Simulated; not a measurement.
# Au6In2, PBE: a self-consistent calculation at fixed positions

Program: an electronic-structure code (development build), plane waves with its own PAW datasets. The cell is strained, with displaced atoms. It was generated, and needn't be a real material.

## Input

Lengths are in Å, energies in eV and positions fractional. Keys for the starting density, mixing and convergence are left out.

```yaml
crystal:
  lattice:
    - [5.924424, -0.196827, -0.051142]
    - [-0.159301, 4.669154, 0.083106]
    - [-0.045072, 0.090495, 5.132443]
  atoms:
    - { symbol: Au, position: [0.99582, 0.504929, 0.662137] }
    - { symbol: Au, position: [0.499347, 0.995158, 0.332415] }
    - { symbol: In, position: [0.995353, 0.009992, 0.329342] }
    - { symbol: In, position: [0.495678, 0.488062, 0.67988] }
    - { symbol: Au, position: [0.249845, 0.002874, 0.812649] }
    - { symbol: Au, position: [0.753894, 0.012177, 0.834656] }
    - { symbol: Au, position: [0.751266, 0.488289, 0.175791] }
    - { symbol: Au, position: [0.248293, 0.492589, 0.165008] }
kpoints:
  mp_grid: { grid: [3, 4, 4], shift: [0.5, 0.0, 0.0] }
magnetization:
  spin_polarized: false
scf:
  occupations: { method: fermi_dirac }
  lower_state_search: "off"
hamiltonian:
  pseudopotentials: { kind: paw }
  xc: pbe
basis:
  ecutwfc: 420
```

## Result

- Free energy: -90092.0502 eV per cell, -11261.5063 eV per atom (its zero depends on the PAW datasets)
- Energy extrapolated to zero smearing: -90091.9997 eV per cell
- Valence electrons: 140
- k-points at the start of the run: 26
- Spin: not polarised

Electrons near each atom are the smooth valence density's integral over a sphere (radii in Å: Au 1.40, In 1.40). The spheres may overlap, only waves up to 11 Å⁻¹ are summed, and the values aren't ionic charges.

| Atom | Electrons |
|---|---|
| Au 1 | 17.91 |
| Au 2 | 17.89 |
| In 3 | 11.54 |
| In 4 | 11.53 |
| Au 5 | 17.92 |
| Au 6 | 17.90 |
| Au 7 | 17.91 |
| Au 8 | 17.89 |

Long-wave Fourier components of the smooth valence density, as its integral over the cell times exp(-iG·r), in electrons:

| h k l | d, Å | Re | Im |
|---|---|---|---|
| 1 0 0 | 5.914 | 0.72 | 0.39 |
| 0 0 1 | 5.130 | 3.75 | 0.49 |
| 0 1 0 | 4.659 | 0.02 | -3.74 |
| 1 0 -1 | 3.905 | -2.01 | -7.35 |
| 1 0 1 | 3.845 | 0.84 | 8.73 |
| 1 -1 0 | 3.785 | -10.9 | -0.01 |
| 1 1 0 | 3.546 | -8.32 | 0.13 |
| 0 1 1 | 3.510 | -1.15 | 7.61 |
| 0 1 -1 | 3.391 | -0.74 | -9.89 |
| 1 -1 -1 | 3.103 | 2.62 | 1.62 |
| 1 -1 1 | 2.992 | 6.87 | 2.79 |
| 2 0 0 | 2.957 | -8.27 | 2.03 |
| 1 1 1 | 2.941 | 4.67 | 3.12 |
| 1 1 -1 | 2.894 | 6.39 | 0.97 |

This state isn't known to be the ground state.
